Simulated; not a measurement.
# La2Sn4Cu2, PBE: a self-consistent calculation at fixed positions

Program: an electronic-structure code (development build), plane waves with its own PAW datasets. The cell is a known structure type with other elements put in, at an estimated volume. It was generated, and needn't be a real material.

## Input

Lengths are in Å, energies in eV and positions fractional. Keys for the starting density, mixing and convergence are left out.

```yaml
crystal:
  lattice:
    - [4.14565584, 0.0, 0.0]
    - [0.0, 4.14565584, 0.0]
    - [0.0, 0.0, 10.52195394]
  atoms:
    - { symbol: La, position: [0.25, 0.25, 0.23803] }
    - { symbol: La, position: [0.75, 0.75, 0.76197] }
    - { symbol: Sn, position: [0.75, 0.25, 0.0] }
    - { symbol: Sn, position: [0.25, 0.75, 0.0] }
    - { symbol: Sn, position: [0.75, 0.75, 0.34006] }
    - { symbol: Sn, position: [0.25, 0.25, 0.65994] }
    - { symbol: Cu, position: [0.75, 0.25, 0.5], spin: 1, spin_axis: [-0.84486, 0.49511, 0.20267] }
    - { symbol: Cu, position: [0.25, 0.75, 0.5], spin: 1, spin_axis: [-0.74138, -0.5259, -0.41687] }
kpoints:
  mp_grid: { grid: [4, 4, 2], shift: [0.5, 0.5, 0.0] }
magnetization:
  noncollinear: true
  spin_orbit: false
scf:
  occupations: { method: fermi_dirac, width: 0.057 }
hamiltonian:
  pseudopotentials: { kind: paw }
  xc: pbe
basis:
  ecutwfc: 420
```

## Result

- Free energy: -49849.8021 eV per cell, -6231.2253 eV per atom (its zero depends on the PAW datasets)
- Energy extrapolated to zero smearing: -49849.7785 eV per cell
- Valence electrons: 116
- k-points at the start of the run: 6
- Spin: spinor wavefunctions, with every site's spin moment under 0.01 μB

Electrons near each atom are the smooth valence density's integral over a sphere (radii in Å: La 1.40, Sn 1.40, Cu 1.40). The spheres may overlap, only waves up to 11 Å⁻¹ are summed, and the values aren't ionic charges.

| Atom | Electrons |
|---|---|
| La 1 | 8.31 |
| La 2 | 8.31 |
| Sn 3 | 12.43 |
| Sn 4 | 12.43 |
| Sn 5 | 12.50 |
| Sn 6 | 12.50 |
| Cu 7 | 18.54 |
| Cu 8 | 18.54 |

Long-wave Fourier components of the smooth valence density, as its integral over the cell times exp(-iG·r), in electrons:

| h k l | d, Å | Re | Im |
|---|---|---|---|
| 0 0 1 | 10.522 | -23.3 | 0.00 |
| 0 0 2 | 5.261 | 32.5 | 0.00 |
| 0 1 1 | 3.857 | 5.21 | 0.00 |
| 0 1 -1 | 3.857 | -5.21 | 0.00 |
| 1 0 1 | 3.857 | 5.21 | 0.00 |
| 1 0 -1 | 3.857 | -5.21 | 0.00 |
| 0 0 3 | 3.507 | 3.32 | 0.00 |
| 0 1 2 | 3.256 | -17.1 | 0.00 |
| 0 1 -2 | 3.256 | 17.1 | 0.00 |
| 1 0 2 | 3.256 | -17.1 | 0.00 |
| 1 0 -2 | 3.256 | 17.1 | 0.00 |
| 1 1 0 | 2.931 | 21.3 | 0.00 |
| 1 -1 0 | 2.931 | -21.3 | 0.00 |
| 1 1 1 | 2.824 | -5.09 | 0.00 |

This state isn't known to be the ground state.
